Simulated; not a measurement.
# Pt2Ba2, a composed functional: a self-consistent calculation at fixed positions

Program: an electronic-structure code (development build), plane waves with its own PAW datasets. The cell is disordered. It was generated, and needn't be a real material.

## Input

Lengths are in Å, energies in eV and positions fractional. Keys for the starting density, mixing and convergence are left out.

```yaml
crystal:
  lattice:
    - [5.426921, 0.848031, 0.483233]
    - [-0.135949, 5.032018, 0.106657]
    - [0.08894, -0.040049, 4.873186]
  atoms:
    - { symbol: Pt, position: [0.517148, 0.29949, 0.050166] }
    - { symbol: Pt, position: [0.483346, 0.777262, 0.780089] }
    - { symbol: Ba, position: [0.056242, 0.257361, 0.713101] }
    - { symbol: Ba, position: [0.859684, 0.782891, 0.2356] }
kpoints:
  mp_grid: { grid: [4, 4, 4], shift: [0.0, 0.0, 0.5] }
magnetization:
  spin_polarized: false
scf:
  occupations: { method: fermi_dirac }
  lower_state_search: "off"
hamiltonian:
  pseudopotentials: { kind: paw }
  xc:
    exchange: { pbe: { weight: 1.0, kappa: 1.293, mu: 0.2352 } }
    correlation: lda
basis:
  ecutwfc: 420
```

## Result

- Free energy: -37378.2297 eV per cell, -9344.5574 eV per atom (its zero depends on the PAW datasets)
- Energy extrapolated to zero smearing: -37378.1741 eV per cell
- Valence electrons: 56
- k-points at the start of the run: 32
- Spin: not polarised

Electrons near each atom are the smooth valence density's integral over a sphere (radii in Å: Pt 1.40, Ba 1.40). The spheres may overlap, only waves up to 11 Å⁻¹ are summed, and the values aren't ionic charges.

| Atom | Electrons |
|---|---|
| Pt 1 | 16.89 |
| Pt 2 | 16.89 |
| Ba 3 | 7.43 |
| Ba 4 | 7.45 |

Long-wave Fourier components of the smooth valence density, as the integral over the cell of the density times exp(-iG·r), in electrons:

| h k l | d, Å | Re | Im |
|---|---|---|---|
| 1 0 0 | 5.439 | -20.2 | 2.99 |
| 0 1 0 | 4.993 | -1.00 | 0.36 |
| 0 0 1 | 4.848 | 16.0 | 9.82 |
| 1 1 0 | 3.938 | -0.61 | -1.83 |
| 1 0 1 | 3.821 | -8.35 | -5.53 |
| 0 1 -1 | 3.480 | 4.12 | -9.73 |
| 0 1 1 | 3.476 | -10.2 | -5.35 |
| 1 -1 0 | 3.463 | 4.18 | 1.86 |
| 1 0 -1 | 3.446 | -20.9 | 8.68 |
| 1 1 1 | 3.174 | 25.3 | 7.60 |
| 1 1 -1 | 2.951 | -15.0 | 9.53 |
| 1 -1 1 | 2.911 | -16.3 | -14.2 |
| 1 -1 -1 | 2.733 | 17.7 | -3.26 |
| 2 0 0 | 2.719 | 20.7 | 0.87 |

This state isn't known to be the ground state.
